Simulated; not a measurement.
# Co2F4, PBE +U: a self-consistent calculation at fixed positions

Program: an electronic-structure code (development build), plane waves with its own PAW datasets. The cell is a known structure type with other elements put in, at an estimated volume. It was generated, and needn't be a real material.

## Input

Lengths are in Å, energies in eV and positions fractional. Keys for the starting density, mixing and convergence are left out.

```yaml
crystal:
  lattice:
    - [4.774021, 0.0, 0.0]
    - [0.0, 4.774021, 0.0]
    - [0.0, 0.0, 3.242404]
  atoms:
    - { symbol: Co, position: [0.0, 0.0, 0.0], spin: 3.0 }
    - { symbol: Co, position: [0.5, 0.5, 0.5], spin: 3.0 }
    - { symbol: F, position: [0.305, 0.305, 0.0], spin: 0.0 }
    - { symbol: F, position: [0.195, 0.805, 0.5], spin: 0.0 }
    - { symbol: F, position: [0.695, 0.695, 0.0], spin: 0.0 }
    - { symbol: F, position: [0.805, 0.195, 0.5], spin: 0.0 }
kpoints:
  mp_grid: { grid: [4, 4, 6], shift: [0.0, 0.0, 0.5] }
magnetization:
  spin_polarized: true
scf:
  occupations: { method: fermi_dirac, width: 0.0139 }
  lower_state_search: full
hamiltonian:
  pseudopotentials: { kind: paw }
  xc: pbe
  hubbard:
    projectors: all-electron-ortho-atomic
    sites: [{ species: Co, l: d, u_eff: 1.9 }]
basis:
  ecutwfc: 420
```

## Result

- Free energy: -13484.4623 eV per cell, -2247.4104 eV per atom (its zero depends on the PAW datasets)
- Energy extrapolated to zero smearing: -13484.4623 eV per cell
- Valence electrons: 62
- k-points at the start of the run: 48 (the crystal's symmetry wasn't imposed)
- Spin: collinear
- Total spin moment of the cell: about 0.0 μB

Electrons near each atom are the smooth valence density's integral over a sphere (radii in Å: Co 1.39, F 0.96). The spheres may overlap, only waves up to 11 Å⁻¹ are summed, and the values aren't ionic charges. The spin moments are the program's own, from other spheres that don't overlap.

| Atom | Electrons | Spin moment, μB |
|---|---|---|
| Co 1 | 16.26 | -2.59 |
| Co 2 | 16.26 | 2.59 |
| F 3 | 6.72 | 0.03 |
| F 4 | 6.72 | -0.03 |
| F 5 | 6.72 | 0.03 |
| F 6 | 6.72 | -0.03 |

Long-wave Fourier components of the smooth valence density, as its integral over the cell times exp(-iG·r), in electrons:

| h k l | d, Å | Re | Im |
|---|---|---|---|
| 1 1 0 | 3.376 | 28.7 | 0.00 |
| 1 -1 0 | 3.376 | 28.7 | 0.00 |
| 0 1 1 | 2.682 | 16.4 | 0.00 |
| 0 1 -1 | 2.682 | 16.4 | 0.00 |
| 1 0 1 | 2.682 | 16.4 | 0.00 |
| 1 0 -1 | 2.682 | 16.4 | 0.00 |
| 0 2 0 | 2.387 | 7.43 | 0.00 |
| 2 0 0 | 2.387 | 7.43 | 0.00 |
| 1 1 1 | 2.338 | -16.4 | 0.00 |
| 1 1 -1 | 2.338 | -16.4 | 0.00 |
| 1 -1 1 | 2.338 | 16.4 | 0.00 |
| 1 -1 -1 | 2.338 | 16.4 | 0.00 |
| 1 2 0 | 2.135 | 10.2 | 0.00 |
| 1 -2 0 | 2.135 | -10.2 | 0.00 |

This state isn't known to be the ground state.
